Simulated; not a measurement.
# FeO3La, a composed functional: a self-consistent calculation at fixed positions

Program: an electronic-structure code (development build), plane waves with its own PAW datasets. The cell is strained, with displaced atoms. It was generated, and needn't be a real material.

## Input

Lengths are in Å, energies in eV and positions fractional. Keys for the starting density, mixing and convergence are left out.

```yaml
crystal:
  lattice:
    - [3.88218, 0.002529, -0.001723]
    - [0.002529, 3.830428, 0.077344]
    - [-0.001723, 0.077344, 3.828052]
  atoms:
    - { symbol: Fe, position: [0.547063, 0.484272, 0.502875] }
    - { symbol: O, position: [0.527777, 0.494112, 0.958659] }
    - { symbol: O, position: [0.991448, 0.458859, 0.541342] }
    - { symbol: O, position: [0.474692, 0.992316, 0.486884] }
    - { symbol: La, position: [0.962791, 0.03905, 0.95179] }
kpoints:
  mp_grid: { grid: [5, 5, 5], shift: [0.0, 0.0, 0.5] }
magnetization:
  spin_polarized: false
scf:
  occupations: { method: fermi_dirac }
  lower_state_search: "off"
hamiltonian:
  pseudopotentials: { kind: paw }
  xc: { exchange: b88, correlation: lda }
basis:
  ecutwfc: 420
```

## Result

- Free energy: -12587.2284 eV per cell, -2517.4457 eV per atom (its zero depends on the PAW datasets)
- Energy extrapolated to zero smearing: -12587.1422 eV per cell
- Valence electrons: 45
- k-points at the start of the run: 63
- Spin: not polarised

Electrons near each atom are the smooth valence density's integral over a sphere (radii in Å: Fe 1.40, O 0.95, La 1.40). The spheres may overlap, only waves up to 11 Å⁻¹ are summed, and the values aren't ionic charges.

| Atom | Electrons |
|---|---|
| Fe 1 | 17.30 |
| O 2 | 5.80 |
| O 3 | 5.85 |
| O 4 | 5.74 |
| La 5 | 8.31 |

Long-wave Fourier components of the smooth valence density, as the integral over the cell of the density times exp(-iG·r), in electrons:

| h k l | d, Å | Re | Im |
|---|---|---|---|
| 1 0 0 | 3.882 | -11.6 | 5.44 |
| 0 1 0 | 3.828 | -12.0 | -3.91 |
| 0 0 1 | 3.826 | -12.4 | 4.15 |
| 0 1 1 | 2.762 | 10.2 | -0.75 |
| 1 1 0 | 2.728 | 9.95 | -4.95 |
| 1 0 -1 | 2.726 | 10.1 | -2.40 |
| 1 -1 0 | 2.724 | 8.67 | -3.07 |
| 1 0 1 | 2.724 | 8.85 | -0.04 |
| 0 1 -1 | 2.653 | 8.62 | 2.70 |
| 1 1 1 | 2.251 | 3.43 | 4.32 |
| 1 -1 -1 | 2.250 | 3.72 | 2.55 |
| 1 1 -1 | 2.192 | 2.40 | 2.01 |
| 1 -1 1 | 2.189 | 2.97 | 4.37 |
| 2 0 0 | 1.941 | 16.4 | -3.78 |

This state isn't known to be the ground state. Spin polarisation was switched off, and a magnetic state may lie much lower.
